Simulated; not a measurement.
# ZnAgP3, r2SCAN: a self-consistent calculation at fixed positions

Program: an electronic-structure code (development build), plane waves with its own PAW datasets. The cell is a known structure type with other elements put in, at an estimated volume. It was generated, and needn't be a real material.

## Input

Lengths are in Å, energies in eV and positions fractional. Keys for the starting density, mixing and convergence are left out.

```yaml
crystal:
  lattice:
    - [4.226895, 0.0, 0.0]
    - [0.0, 4.226895, 0.0]
    - [0.0, 0.0, 4.226895]
  atoms:
    - { symbol: Zn, position: [0.5, 0.5, 0.5] }
    - { symbol: Ag, position: [0.0, 0.0, 0.0] }
    - { symbol: P, position: [0.5, 0.5, 0.0] }
    - { symbol: P, position: [0.0, 0.5, 0.5] }
    - { symbol: P, position: [0.5, 0.0, 0.5] }
kpoints:
  mp_grid: { grid: [4, 4, 4], shift: [0.5, 0.5, 0.5] }
magnetization:
  spin_polarized: false
scf:
  occupations: { method: fermi_dirac, width: 0.0261 }
  lower_state_search: "off"
hamiltonian:
  pseudopotentials: { kind: paw }
  xc: r2scan
basis:
  ecutwfc: 500
```

## Result

- Free energy: -13199.6206 eV per cell, -2639.9241 eV per atom (its zero depends on the PAW datasets)
- Energy extrapolated to zero smearing: -13199.6050 eV per cell
- Valence electrons: 46
- k-points at the start of the run: 4
- Spin: not polarised

Electrons near each atom are the smooth valence density's integral over a sphere (radii in Å: Zn 1.40, Ag 1.40, P 1.39). The spheres may overlap, only waves up to 11 Å⁻¹ are summed, and the values aren't ionic charges.

| Atom | Electrons |
|---|---|
| Zn 1 | 13.21 |
| Ag 2 | 17.97 |
| P 3 | 4.70 |
| P 4 | 4.70 |
| P 5 | 4.70 |

Long-wave Fourier components of the smooth valence density, as its integral over the cell times exp(-iG·r), in electrons:

| h k l | d, Å | Re | Im |
|---|---|---|---|
| 0 0 1 | 4.227 | 2.49 | 0.00 |
| 0 1 0 | 4.227 | 2.49 | 0.00 |
| 1 0 0 | 4.227 | 2.49 | 0.00 |
| 0 1 1 | 2.989 | 19.3 | 0.00 |
| 0 1 -1 | 2.989 | 19.3 | 0.00 |
| 1 0 1 | 2.989 | 19.3 | 0.00 |
| 1 0 -1 | 2.989 | 19.3 | 0.00 |
| 1 1 0 | 2.989 | 19.3 | 0.00 |
| 1 -1 0 | 2.989 | 19.3 | 0.00 |
| 1 1 1 | 2.440 | 6.02 | 0.00 |
| 1 1 -1 | 2.440 | 6.02 | 0.00 |
| 1 -1 1 | 2.440 | 6.02 | 0.00 |
| 1 -1 -1 | 2.440 | 6.02 | 0.00 |
| 0 0 2 | 2.113 | 17.1 | 0.00 |

This state isn't known to be the ground state.
